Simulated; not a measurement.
# Se4TiGa2, PBE +U: a self-consistent calculation at fixed positions

Program: an electronic-structure code (development build), plane waves with its own PAW datasets. The cell is a known structure type with other elements put in, at an estimated volume. It was generated, and needn't be a real material.

## Input

Lengths are in Å, energies in eV and positions fractional. Keys for the starting density, mixing and convergence are left out.

```yaml
crystal:
  lattice:
    - [0.0, 5.667084, 0.0]
    - [5.667084, 0.0, 0.0]
    - [2.833542, 2.833542, -5.371549]
  atoms:
    - { symbol: Se, position: [0.382, 0.361, 0.766] }
    - { symbol: Se, position: [0.639, 0.148, 0.234] }
    - { symbol: Se, position: [0.852, 0.873, 0.766] }
    - { symbol: Se, position: [0.127, 0.618, 0.234] }
    - { symbol: Ti, position: [0.25, 0.75, 0.5], spin: 1.0 }
    - { symbol: Ga, position: [0.75, 0.25, 0.5] }
    - { symbol: Ga, position: [0.0, 0.0, 0.0] }
kpoints:
  mp_grid: { grid: [4, 4, 4], shift: [0.0, 0.0, 0.0] }
magnetization:
  spin_polarized: true
scf:
  occupations: { method: fermi_dirac }
hamiltonian:
  pseudopotentials: { kind: paw }
  xc: pbe
  hubbard:
    projectors: all-electron-ortho-atomic
    sites: [{ species: Ti, l: d, u_eff: 6.76 }]
    double_counting: amf
basis:
  ecutwfc: 420
```

## Result

- Free energy: -31949.3769 eV per cell, -4564.1967 eV per atom (its zero depends on the PAW datasets)
- Energy extrapolated to zero smearing: -31949.3769 eV per cell
- Valence electrons: 102
- k-points at the start of the run: 36 (the crystal's symmetry wasn't imposed)
- Spin: collinear
- Total spin moment of the cell: about 0.0 μB

Electrons near each atom are the smooth valence density's integral over a sphere (radii in Å: Se 1.40, Ti 1.40, Ga 1.40). The spheres may overlap, only waves up to 11 Å⁻¹ are summed, and the values aren't ionic charges. The spin moments are the program's own, from other spheres that don't overlap.

| Atom | Electrons | Spin moment, μB |
|---|---|---|
| Se 1 | 15.16 | 0.00 |
| Se 2 | 15.16 | 0.00 |
| Se 3 | 15.16 | 0.00 |
| Se 4 | 15.16 | 0.00 |
| Ti 5 | 10.90 | -0.01 |
| Ga 6 | 12.21 | 0.01 |
| Ga 7 | 12.19 | -0.01 |

Eigenvalues of the Hubbard occupation matrices (spin up; spin down):

- Ti 5 3d: 0.04 0.10 0.10 0.13 0.97; 0.03 0.11 0.11 0.12 0.98

Long-wave Fourier components of the smooth valence density, as its integral over the cell times exp(-iG·r), in electrons:

| h k l | d, Å | Re | Im |
|---|---|---|---|
| 0 0 1 | 5.372 | -4.29 | 0.00 |
| 0 1 0 | 5.012 | 9.86 | -3.79 |
| 0 1 1 | 5.012 | 9.86 | 3.79 |
| 1 0 0 | 5.012 | 9.86 | 3.79 |
| 1 0 1 | 5.012 | 9.86 | -3.79 |
| 1 1 1 | 4.007 | -8.88 | 0.00 |
| 1 -1 0 | 4.007 | -8.88 | 0.00 |
| 1 1 0 | 3.212 | 26.4 | 45.2 |
| 1 1 2 | 3.212 | 26.4 | -45.2 |
| 1 -1 1 | 3.212 | 26.4 | 45.2 |
| 1 -1 -1 | 3.212 | 26.4 | -45.2 |
| 0 1 2 | 3.027 | 9.65 | 0.73 |
| 0 1 -1 | 3.027 | 9.65 | -0.73 |
| 1 0 2 | 3.027 | 9.65 | -0.73 |

This state isn't known to be the ground state.
